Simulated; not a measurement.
# Sb4Cs4F23, r2SCAN: a self-consistent calculation at fixed positions

Program: an electronic-structure code (development build), plane waves with its own PAW datasets. The cell is a crystal's, with a point defect. It was generated, and needn't be a real material. It carries a charge of -2 e.

## Input

Lengths are in Å, energies in eV and positions fractional. Keys for the starting density, mixing and convergence are left out.

```yaml
crystal:
  lattice:
    - [5.327144, 8.311877, -0.033213]
    - [5.282992, -2.742564, 0.014433]
    - [-3.114428, -2.73125, -10.089351]
  atoms:
    - { symbol: Sb, position: [0.495152, 0.507233, 0.4941] }
    - { symbol: Sb, position: [0.992026, 0.020786, 0.497906] }
    - { symbol: Sb, position: [0.008584, 0.532872, 0.012741] }
    - { symbol: Sb, position: [0.511505, 0.023355, 0.003506] }
    - { symbol: Cs, position: [0.314931, 0.924452, 0.241983] }
    - { symbol: Cs, position: [0.814306, 0.440785, 0.258306] }
    - { symbol: Cs, position: [0.167233, 0.580296, 0.742351] }
    - { symbol: Cs, position: [0.680286, 0.08137, 0.755036] }
    - { symbol: F, position: [0.811752, 0.943066, 0.32344] }
    - { symbol: F, position: [0.309206, 0.436046, 0.323054] }
    - { symbol: F, position: [0.512329, 0.200133, 0.161794] }
    - { symbol: F, position: [0.031226, 0.738824, 0.184616] }
    - { symbol: F, position: [0.699827, 0.594696, 0.682076] }
    - { symbol: F, position: [0.188228, 0.082843, 0.656784] }
    - { symbol: F, position: [0.983737, 0.261112, 0.823511] }
    - { symbol: F, position: [0.482044, 0.783512, 0.832718] }
    - { symbol: F, position: [0.882885, 0.282722, 0.548156] }
    - { symbol: F, position: [0.397685, 0.825363, 0.540393] }
    - { symbol: F, position: [0.285095, 0.008757, 0.967587] }
    - { symbol: F, position: [0.77917, 0.491401, 0.94875] }
    - { symbol: F, position: [0.561453, 0.185294, 0.461475] }
    - { symbol: F, position: [0.080796, 0.683389, 0.457832] }
    - { symbol: F, position: [0.218457, 0.53122, 0.02953] }
    - { symbol: F, position: [0.723036, 0.995349, 0.01199] }
    - { symbol: F, position: [0.912369, 0.835347, 0.6119] }
    - { symbol: F, position: [0.409742, 0.355019, 0.604725] }
    - { symbol: F, position: [0.961513, 0.750443, 0.880221] }
    - { symbol: F, position: [0.44788, 0.257852, 0.888359] }
    - { symbol: F, position: [0.588644, 0.653915, 0.394668] }
    - { symbol: F, position: [0.107552, 0.139144, 0.408712] }
    - { symbol: F, position: [0.0436, 0.216562, 0.130103] }
kpoints:
  mp_grid: { grid: [2, 3, 2], shift: [0.5, 0.5, 0.5] }
magnetization:
  spin_polarized: false
scf:
  occupations: { method: fermi_dirac }
  lower_state_search: "off"
hamiltonian:
  pseudopotentials: { kind: paw }
  xc: r2scan
total_charge: -2
basis:
  ecutwfc: 500
```

## Result

- Free energy: -67366.4254 eV per cell, -2173.1105 eV per atom (its zero depends on the PAW datasets)
- Energy extrapolated to zero smearing: -67366.2371 eV per cell
- Valence electrons: 259
- k-points at the start of the run: 6
- Spin: not polarised

Electrons near each atom are the smooth valence density's integral over a sphere (radii in Å: Sb 1.40, Cs 1.40, F 0.96). The spheres may overlap, only waves up to 11 Å⁻¹ are summed, and the values aren't ionic charges.

| Atom | Electrons |
|---|---|
| Sb 1 | 13.12 |
| Sb 2 | 13.19 |
| Sb 3 | 13.04 |
| Sb 4 | 13.47 |
| Cs 5 | 6.72 |
| Cs 6 | 6.70 |
| Cs 7 | 6.72 |
| Cs 8 | 6.73 |
| F 9 | 6.68 |
| F 10 | 6.67 |
| F 11 | 6.78 |
| F 12 | 6.69 |
| F 13 | 6.62 |
| F 14 | 6.67 |
| F 15 | 6.63 |
| F 16 | 6.69 |
| F 17 | 6.72 |
| F 18 | 6.65 |
| F 19 | 6.69 |
| F 20 | 6.67 |
| F 21 | 6.72 |
| F 22 | 6.67 |
| F 23 | 6.71 |
| F 24 | 6.71 |
| F 25 | 6.66 |
| F 26 | 6.69 |
| F 27 | 6.71 |
| F 28 | 6.75 |
| F 29 | 6.72 |
| F 30 | 6.71 |
| F 31 | 6.63 |

Long-wave Fourier components of the smooth valence density, as the integral over the cell of the density times exp(-iG·r), in electrons:

| h k l | d, Å | Re | Im |
|---|---|---|---|
| 0 0 1 | 10.100 | -6.49 | 4.79 |
| 1 0 0 | 9.195 | 6.59 | -3.39 |
| 1 0 -1 | 8.449 | 8.12 | 3.24 |
| 0 1 0 | 5.888 | 5.49 | -4.90 |
| 1 0 1 | 5.846 | -2.10 | -3.62 |
| 0 1 -1 | 5.364 | 4.43 | -1.17 |
| 1 0 -2 | 5.285 | 1.40 | 6.19 |
| 1 1 -1 | 5.174 | -62.8 | 14.1 |
| 1 1 0 | 5.060 | -4.72 | 11.5 |
| 0 0 2 | 5.050 | 47.8 | 6.87 |
| 2 0 -1 | 4.887 | -6.74 | -4.05 |
| 1 -1 0 | 4.863 | -1.95 | -9.07 |
| 0 1 1 | 4.848 | -1.66 | -2.85 |
| 2 0 0 | 4.598 | 49.1 | 3.91 |

This state isn't known to be the ground state.
